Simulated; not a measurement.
# Au4P6, r2SCAN: a self-consistent calculation at fixed positions

Program: an electronic-structure code (development build), plane waves with its own PAW datasets. The cell is strained, with displaced atoms. It was generated, and needn't be a real material.

## Input

Lengths are in Å, energies in eV and positions fractional. Keys for the starting density, mixing and convergence are left out.

```yaml
crystal:
  lattice:
    - [5.884962, 0.01079, -0.016202]
    - [2.929194, -7.124674, 0.000394]
    - [1.49235, 0.007933, -4.433972]
  atoms:
    - { symbol: Au, position: [0.047651, 0.806415, 0.021347] }
    - { symbol: Au, position: [0.880755, 0.215817, 0.977231] }
    - { symbol: Au, position: [0.520963, 0.476605, 0.48927] }
    - { symbol: Au, position: [0.988279, 0.495331, 0.499259] }
    - { symbol: P, position: [0.688055, 0.008591, 0.513086] }
    - { symbol: P, position: [0.313907, 0.976089, 0.451007] }
    - { symbol: P, position: [0.540725, 0.247629, 0.835403] }
    - { symbol: P, position: [0.204879, 0.235961, 0.190177] }
    - { symbol: P, position: [0.43156, 0.777036, 0.226071] }
    - { symbol: P, position: [0.767438, 0.780951, 0.858812] }
kpoints:
  mp_grid: { grid: [4, 3, 4], shift: [0.5, 0.5, 0.5] }
magnetization:
  spin_polarized: false
scf:
  occupations: { method: fermi_dirac }
  lower_state_search: "off"
hamiltonian:
  pseudopotentials: { kind: paw }
  xc: r2scan
basis:
  ecutwfc: 500
```

## Result

- Free energy: -57206.9858 eV per cell, -5720.6986 eV per atom (its zero depends on the PAW datasets)
- Energy extrapolated to zero smearing: -57206.9812 eV per cell
- Valence electrons: 106
- k-points at the start of the run: 24
- Spin: not polarised

Electrons near each atom are the smooth valence density's integral over a sphere (radii in Å: Au 1.40, P 1.39). The spheres may overlap, only waves up to 11 Å⁻¹ are summed, and the values aren't ionic charges.

| Atom | Electrons |
|---|---|
| Au 1 | 18.08 |
| Au 2 | 18.04 |
| Au 3 | 18.01 |
| Au 4 | 17.93 |
| P 5 | 4.64 |
| P 6 | 5.34 |
| P 7 | 5.29 |
| P 8 | 5.01 |
| P 9 | 5.49 |
| P 10 | 5.26 |

Long-wave Fourier components of the smooth valence density, as the integral over the cell of the density times exp(-iG·r), in electrons:

| h k l | d, Å | Re | Im |
|---|---|---|---|
| 0 1 0 | 7.130 | -14.6 | -3.42 |
| 1 0 0 | 5.195 | 19.2 | 9.00 |
| 1 1 0 | 5.185 | 16.0 | 1.86 |
| 0 0 1 | 4.430 | -1.17 | -2.45 |
| 1 0 1 | 4.020 | 15.5 | 3.95 |
| 1 1 1 | 4.011 | 14.7 | 5.53 |
| 0 1 -1 | 3.767 | 26.7 | 1.46 |
| 0 1 1 | 3.759 | 34.7 | 1.32 |
| 1 -1 0 | 3.621 | -6.23 | -5.70 |
| 1 2 0 | 3.611 | -10.6 | -1.94 |
| 0 2 0 | 3.565 | -0.55 | 9.50 |
| 1 -1 1 | 3.148 | -2.34 | 0.57 |
| 1 2 1 | 3.134 | -4.68 | -0.53 |
| 1 1 -1 | 2.960 | 18.5 | 4.39 |

This state isn't known to be the ground state.
